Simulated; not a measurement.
# Si2Al2Sr4ZrC3, r2SCAN: a self-consistent calculation at fixed positions

Program: an electronic-structure code (development build), plane waves with its own PAW datasets. The cell is a stack of two films. It was generated, and needn't be a real material.

## Input

Lengths are in Å, energies in eV and positions fractional. Keys for the starting density, mixing and convergence are left out.

```yaml
crystal:
  lattice:
    - [4.341107, 0.053568, -0.019641]
    - [0.049012, 4.114122, 0.038712]
    - [-0.067067, 0.144478, 15.379476]
  atoms:
    - { symbol: Si, position: [0.237097, 0.657305, 0.156594] }
    - { symbol: Si, position: [0.235837, 0.66492, 0.525895] }
    - { symbol: Al, position: [0.234132, 0.199858, 0.246733] }
    - { symbol: Al, position: [0.232472, 0.193486, 0.4372] }
    - { symbol: Sr, position: [0.726692, 0.654326, 0.351342] }
    - { symbol: Sr, position: [0.735249, 0.168907, 0.589932] }
    - { symbol: Sr, position: [0.738115, 0.20442, 0.092868] }
    - { symbol: Sr, position: [0.093545, 0.822155, 0.77941] }
    - { symbol: Zr, position: [0.570828, 0.356725, 0.906171] }
    - { symbol: C, position: [0.650325, 0.814489, 0.900005] }
    - { symbol: C, position: [0.611679, 0.317782, 0.765147] }
    - { symbol: C, position: [0.106694, 0.294318, 0.904071] }
kpoints:
  mp_grid: { grid: [4, 5, 2], shift: [0.0, 0.0, 0.0] }
magnetization:
  spin_polarized: false
scf:
  occupations: { method: gaussian, width: 0.2334 }
  lower_state_search: "off"
hamiltonian:
  pseudopotentials: { kind: paw }
  xc: r2scan
basis:
  ecutwfc: 500
```

## Result

- Free energy: -21523.6457 eV per cell, -1793.6371 eV per atom (its zero depends on the PAW datasets)
- Energy extrapolated to zero smearing: -21523.5474 eV per cell
- Valence electrons: 78
- k-points at the start of the run: 22
- Spin: not polarised

Electrons near each atom are the smooth valence density's integral over a sphere (radii in Å: Si 1.40, Al 1.40, Sr 1.40, Zr 1.40, C 1.06). The spheres may overlap, only waves up to 11 Å⁻¹ are summed, and the values aren't ionic charges.

| Atom | Electrons |
|---|---|
| Si 1 | 3.32 |
| Si 2 | 3.34 |
| Al 3 | 2.13 |
| Al 4 | 2.18 |
| Sr 5 | 8.07 |
| Sr 6 | 8.09 |
| Sr 7 | 8.09 |
| Sr 8 | 8.07 |
| Zr 9 | 10.86 |
| C 10 | 3.64 |
| C 11 | 3.38 |
| C 12 | 3.51 |

Long-wave Fourier components of the smooth valence density, as its integral over the cell times exp(-iG·r), in electrons:

| h k l | d, Å | Re | Im |
|---|---|---|---|
| 0 0 1 | 15.377 | 8.22 | 10.0 |
| 0 0 2 | 7.689 | 0.56 | 10.7 |
| 0 0 3 | 5.126 | -8.06 | 4.66 |
| 1 0 0 | 4.340 | -5.23 | 14.7 |
| 1 0 -1 | 4.187 | -5.29 | 1.67 |
| 1 0 1 | 4.167 | -3.22 | 0.47 |
| 0 1 0 | 4.113 | -3.41 | -8.57 |
| 0 1 1 | 3.992 | 1.71 | -4.94 |
| 0 1 -1 | 3.954 | -6.36 | -10.0 |
| 0 0 4 | 3.844 | -14.3 | -6.78 |
| 1 0 -2 | 3.795 | -5.38 | 9.16 |
| 1 0 2 | 3.765 | -3.81 | 0.31 |
| 0 1 2 | 3.655 | -8.03 | -17.5 |
| 0 1 -2 | 3.598 | 6.90 | -0.13 |

This state isn't known to be the ground state.
